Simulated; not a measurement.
# S6P2Tl2, PBE: a self-consistent calculation at fixed positions

Program: an electronic-structure code (development build), plane waves with its own PAW datasets. The cell is a known structure type with other elements put in, at an estimated volume, with no exact symmetry. It was generated, and needn't be a real material. It carries a charge of +1 e.

## Input

Lengths are in Å, energies in eV and positions fractional. Keys for the starting density, mixing and convergence are left out.

```yaml
crystal:
  lattice:
    - [0.0386966, 6.84109538, -0.02288343]
    - [3.84860693, -3.41325332, 4.42660206]
    - [3.87767012, 3.45778879, -4.41812948]
  atoms:
    - { symbol: S, position: [0.507843, 0.310997, 0.298527], spin: 0.1 }
    - { symbol: S, position: [0.490231, 0.695128, 0.691245], spin: 0.1 }
    - { symbol: P, position: [0.345066, 0.341167, 0.657567], spin: 0.1 }
    - { symbol: P, position: [0.656015, 0.662188, 0.333997], spin: 0.1 }
    - { symbol: Tl, position: [0.00868, 0.733374, 0.723841], spin: 0.1 }
    - { symbol: Tl, position: [0.004811, 0.257339, 0.253722], spin: 0.1 }
    - { symbol: S, position: [0.467002, 0.220624, 0.769608], spin: 0.1 }
    - { symbol: S, position: [0.985384, 0.235665, 0.780864], spin: 0.1 }
    - { symbol: S, position: [0.532724, 0.775744, 0.225283], spin: 0.1 }
    - { symbol: S, position: [0.014921, 0.779896, 0.219898], spin: 0.1 }
kpoints:
  mp_grid: { grid: [4, 3, 3], shift: [0.5, 0.0, 0.0] }
magnetization:
  spin_polarized: true
scf:
  occupations: { method: fermi_dirac, width: 0.0418 }
hamiltonian:
  pseudopotentials: { kind: paw }
  xc: pbe
basis:
  ecutwfc: 420
total_charge: 1.0
```

## Result

- Free energy: -29819.9944 eV per cell, -2981.9994 eV per atom (its zero depends on the PAW datasets)
- Energy extrapolated to zero smearing: -29819.9736 eV per cell
- Valence electrons: 71
- k-points at the start of the run: 18
- Spin: collinear, with every site's spin moment under 0.01 μB

Electrons near each atom are the smooth valence density's integral over a sphere (radii in Å: S 1.32, P 1.39, Tl 1.40). The spheres may overlap, only waves up to 11 Å⁻¹ are summed, and the values aren't ionic charges.

| Atom | Electrons |
|---|---|
| S 1 | 5.56 |
| S 2 | 5.56 |
| P 3 | 5.88 |
| P 4 | 6.03 |
| Tl 5 | 11.09 |
| Tl 6 | 11.10 |
| S 7 | 5.43 |
| S 8 | 5.40 |
| S 9 | 5.50 |
| S 10 | 5.41 |

Long-wave Fourier components of the smooth valence density, as the integral over the cell of the density times exp(-iG·r), in electrons:

| h k l | d, Å | Re | Im |
|---|---|---|---|
| 0 1 0 | 5.819 | -5.96 | 0.02 |
| 0 0 1 | 5.806 | -5.86 | -0.34 |
| 1 -1 1 | 5.424 | 8.34 | -1.03 |
| 1 0 0 | 5.388 | 7.83 | -0.92 |
| 1 0 1 | 5.151 | 10.1 | 0.25 |
| 1 -1 0 | 5.093 | 8.45 | 0.28 |
| 0 1 -1 | 4.411 | 8.65 | -0.70 |
| 0 1 1 | 3.863 | -2.79 | -1.84 |
| 2 -1 1 | 3.420 | 13.1 | -0.48 |
| 1 -1 2 | 3.356 | -2.45 | -0.10 |
| 1 -2 1 | 3.345 | -1.59 | -0.11 |
| 1 1 0 | 3.344 | -1.07 | -0.09 |
| 1 0 -1 | 3.324 | -2.01 | 0.20 |
| 1 0 2 | 3.158 | -11.7 | -1.02 |

This state isn't known to be the ground state.
